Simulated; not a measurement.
# Pb5Ge5S20Li10, PBE: a self-consistent calculation at fixed positions

Program: an electronic-structure code (development build), plane waves with its own PAW datasets. The cell is a slab in vacuum. It was generated, and needn't be a real material.

## Input

Lengths are in Å, energies in eV and positions fractional. Keys for the starting density, mixing and convergence are left out.

```yaml
crystal:
  lattice:
    - [6.571089, 0.0, 0.0]
    - [-0.002735, 7.79503, 0.0]
    - [0.0, 0.0, 32.36662092]
  atoms:
    - { symbol: Pb, position: [0.869667, 0.91975, 0.26261623] }
    - { symbol: Pb, position: [0.371682, 0.375223, 0.36555631] }
    - { symbol: Pb, position: [0.879264, 0.895321, 0.47789272] }
    - { symbol: Pb, position: [0.360848, 0.399451, 0.56309444] }
    - { symbol: Pb, position: [0.86088, 0.925241, 0.67245022] }
    - { symbol: Ge, position: [0.897885, 0.373649, 0.27484559] }
    - { symbol: Ge, position: [0.420005, 0.913199, 0.37484121] }
    - { symbol: Ge, position: [0.920448, 0.40451, 0.47213118] }
    - { symbol: Ge, position: [0.408644, 0.886154, 0.57112963] }
    - { symbol: Ge, position: [0.902876, 0.384655, 0.67369993] }
    - { symbol: S, position: [0.215557, 0.746143, 0.33943758] }
    - { symbol: S, position: [0.736679, 0.255284, 0.42903174] }
    - { symbol: S, position: [0.178837, 0.748164, 0.53427585] }
    - { symbol: S, position: [0.664119, 0.232453, 0.62833408] }
    - { symbol: S, position: [0.202943, 0.740063, 0.73167867] }
    - { symbol: S, position: [0.698535, 0.576043, 0.30352452] }
    - { symbol: S, position: [0.237152, 0.088332, 0.40177112] }
    - { symbol: S, position: [0.691633, 0.575223, 0.501156] }
    - { symbol: S, position: [0.167193, 0.040522, 0.60882934] }
    - { symbol: S, position: [0.653325, 0.586728, 0.71490853] }
    - { symbol: S, position: [0.075914, 0.23141, 0.31445423] }
    - { symbol: S, position: [0.597917, 0.772519, 0.41735451] }
    - { symbol: S, position: [0.09485, 0.217761, 0.51397005] }
    - { symbol: S, position: [0.581581, 0.746657, 0.60863324] }
    - { symbol: S, position: [0.030974, 0.239735, 0.70714542] }
    - { symbol: S, position: [0.626373, 0.095728, 0.33149646] }
    - { symbol: S, position: [0.065064, 0.591565, 0.42688834] }
    - { symbol: S, position: [0.586158, 0.087087, 0.53881736] }
    - { symbol: S, position: [0.011825, 0.553837, 0.62090891] }
    - { symbol: S, position: [0.598186, 0.104514, 0.73738377] }
    - { symbol: Li, position: [0.388686, 0.155766, 0.26697538] }
    - { symbol: Li, position: [0.901329, 0.683116, 0.37793473] }
    - { symbol: Li, position: [0.356816, 0.126162, 0.47271008] }
    - { symbol: Li, position: [0.89229, 0.673756, 0.57525143] }
    - { symbol: Li, position: [0.352535, 0.163425, 0.67059773] }
    - { symbol: Li, position: [0.347311, 0.614091, 0.276824] }
    - { symbol: Li, position: [0.891432, 0.121912, 0.36175218] }
    - { symbol: Li, position: [0.405317, 0.660913, 0.46876123] }
    - { symbol: Li, position: [0.880311, 0.163778, 0.57252407] }
    - { symbol: Li, position: [0.337331, 0.643183, 0.66336576] }
kpoints:
  mp_grid: { grid: [3, 3, 1], shift: [0.0, 0.5, 0.0] }
magnetization:
  spin_polarized: false
scf:
  occupations: { method: fermi_dirac }
  lower_state_search: "off"
hamiltonian:
  pseudopotentials: { kind: paw }
  xc: pbe
efield:
  axis: 3
  dipole_correction: true
basis:
  ecutwfc: 420
```

## Result

- Free energy: -101108.4816 eV per cell, -2527.7120 eV per atom (its zero depends on the PAW datasets)
- Energy extrapolated to zero smearing: -101108.2106 eV per cell
- Valence electrons: 290
- k-points at the start of the run: 5
- Spin: not polarised

Electrons near each atom are the smooth valence density's integral over a sphere (radii in Å: Pb 1.40, Ge 1.40, S 1.32, Li 1.40). The spheres may overlap, only waves up to 11 Å⁻¹ are summed, and the values aren't ionic charges.

| Atom | Electrons |
|---|---|
| Pb 1 | 11.80 |
| Pb 2 | 11.86 |
| Pb 3 | 11.83 |
| Pb 4 | 11.81 |
| Pb 5 | 11.78 |
| Ge 6 | 13.14 |
| Ge 7 | 13.67 |
| Ge 8 | 13.33 |
| Ge 9 | 13.64 |
| Ge 10 | 13.70 |
| S 11 | 5.38 |
| S 12 | 5.34 |
| S 13 | 5.40 |
| S 14 | 5.27 |
| S 15 | 4.86 |
| S 16 | 5.28 |
| S 17 | 5.61 |
| S 18 | 5.39 |
| S 19 | 5.31 |
| S 20 | 4.95 |
| S 21 | 5.58 |
| S 22 | 5.49 |
| S 23 | 5.37 |
| S 24 | 5.59 |
| S 25 | 5.87 |
| S 26 | 5.36 |
| S 27 | 5.38 |
| S 28 | 5.39 |
| S 29 | 5.40 |
| S 30 | 4.86 |
| Li 31 | 2.35 |
| Li 32 | 3.10 |
| Li 33 | 2.75 |
| Li 34 | 3.43 |
| Li 35 | 2.62 |
| Li 36 | 2.51 |
| Li 37 | 3.43 |
| Li 38 | 2.94 |
| Li 39 | 3.05 |
| Li 40 | 2.61 |

Long-wave Fourier components of the smooth valence density, as its integral over the cell times exp(-iG·r), in electrons:

| h k l | d, Å | Re | Im |
|---|---|---|---|
| 0 0 1 | 32.367 | -184 | -9.97 |
| 0 0 2 | 16.183 | 1.17 | -0.13 |
| 0 0 3 | 10.789 | 55.2 | 12.0 |
| 0 0 4 | 8.092 | 2.66 | -4.60 |
| 0 1 0 | 7.795 | 6.75 | -7.20 |
| 0 1 1 | 7.578 | -6.83 | -0.19 |
| 0 1 -1 | 7.578 | 0.28 | 2.11 |
| 0 1 2 | 7.023 | 0.67 | 9.85 |
| 0 1 -2 | 7.023 | -3.12 | 9.50 |
| 1 0 0 | 6.571 | 17.7 | 17.0 |
| 0 0 5 | 6.473 | -31.1 | -4.64 |
| 1 0 1 | 6.440 | -3.82 | -0.46 |
| 1 0 -1 | 6.440 | -1.51 | -0.96 |
| 0 1 3 | 6.318 | 4.26 | -8.25 |

This state isn't known to be the ground state.
